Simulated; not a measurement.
# Sn4Sb4Ca2, r2SCAN: a self-consistent calculation at fixed positions

Program: an electronic-structure code (development build), plane waves with its own PAW datasets. The cell is a known structure type with other elements put in, at an estimated volume. It was generated, and needn't be a real material.

## Input

Lengths are in Å, energies in eV and positions fractional. Keys for the starting density, mixing and convergence are left out.

```yaml
crystal:
  lattice:
    - [4.267214, 0.0, 0.0]
    - [-2.133607, 3.695519, 0.0]
    - [0.0, 0.0, 18.234567]
  atoms:
    - { symbol: Sn, position: [0.33333, 0.66667, 0.17198] }
    - { symbol: Sn, position: [0.66667, 0.33333, 0.67198] }
    - { symbol: Sn, position: [0.33333, 0.66667, 0.32802] }
    - { symbol: Sn, position: [0.66667, 0.33333, 0.82802] }
    - { symbol: Sb, position: [0.33333, 0.66667, 0.60362] }
    - { symbol: Sb, position: [0.66667, 0.33333, 0.10362] }
    - { symbol: Sb, position: [0.33333, 0.66667, 0.89638] }
    - { symbol: Sb, position: [0.66667, 0.33333, 0.39638] }
    - { symbol: Ca, position: [0.0, 0.0, 0.0] }
    - { symbol: Ca, position: [0.0, 0.0, 0.5] }
kpoints:
  mp_grid: { grid: [5, 5, 1], shift: [0.0, 0.0, 0.5] }
magnetization:
  spin_polarized: false
scf:
  occupations: { method: fermi_dirac, width: 0.0153 }
  lower_state_search: "off"
hamiltonian:
  pseudopotentials: { kind: paw }
  xc: r2scan
basis:
  ecutwfc: 500
```

## Result

- Free energy: -53795.3356 eV per cell, -5379.5336 eV per atom (its zero depends on the PAW datasets)
- Energy extrapolated to zero smearing: -53795.3270 eV per cell
- Valence electrons: 136
- k-points at the start of the run: 5
- Spin: not polarised

Electrons near each atom are the smooth valence density's integral over a sphere (radii in Å: Sn 1.40, Sb 1.40, Ca 1.40). The spheres may overlap, only waves up to 11 Å⁻¹ are summed, and the values aren't ionic charges.

| Atom | Electrons |
|---|---|
| Sn 1 | 12.37 |
| Sn 2 | 12.37 |
| Sn 3 | 12.37 |
| Sn 4 | 12.37 |
| Sb 5 | 13.35 |
| Sb 6 | 13.35 |
| Sb 7 | 13.35 |
| Sb 8 | 13.35 |
| Ca 9 | 8.50 |
| Ca 10 | 8.50 |

Long-wave Fourier components of the smooth valence density, as its integral over the cell times exp(-iG·r), in electrons:

| h k l | d, Å | Re | Im |
|---|---|---|---|
| 0 0 2 | 9.117 | 4.26 | 0.00 |
| 0 0 4 | 4.559 | -41.4 | 0.00 |
| 0 1 0 | 3.696 | -27.0 | 0.00 |
| 1 0 0 | 3.696 | -27.0 | 0.00 |
| 1 -1 0 | 3.696 | -27.0 | 0.00 |
| 0 1 1 | 3.622 | 7.24 | 0.00 |
| 0 1 -1 | 3.622 | -7.24 | 0.00 |
| 1 0 1 | 3.622 | -7.24 | 0.00 |
| 1 0 -1 | 3.622 | 7.24 | 0.00 |
| 1 -1 1 | 3.622 | 7.24 | 0.00 |
| 1 -1 -1 | 3.622 | -7.24 | 0.00 |
| 0 1 2 | 3.425 | 17.2 | 0.00 |
| 0 1 -2 | 3.425 | 17.2 | 0.00 |
| 1 0 2 | 3.425 | 17.2 | 0.00 |

This state isn't known to be the ground state.
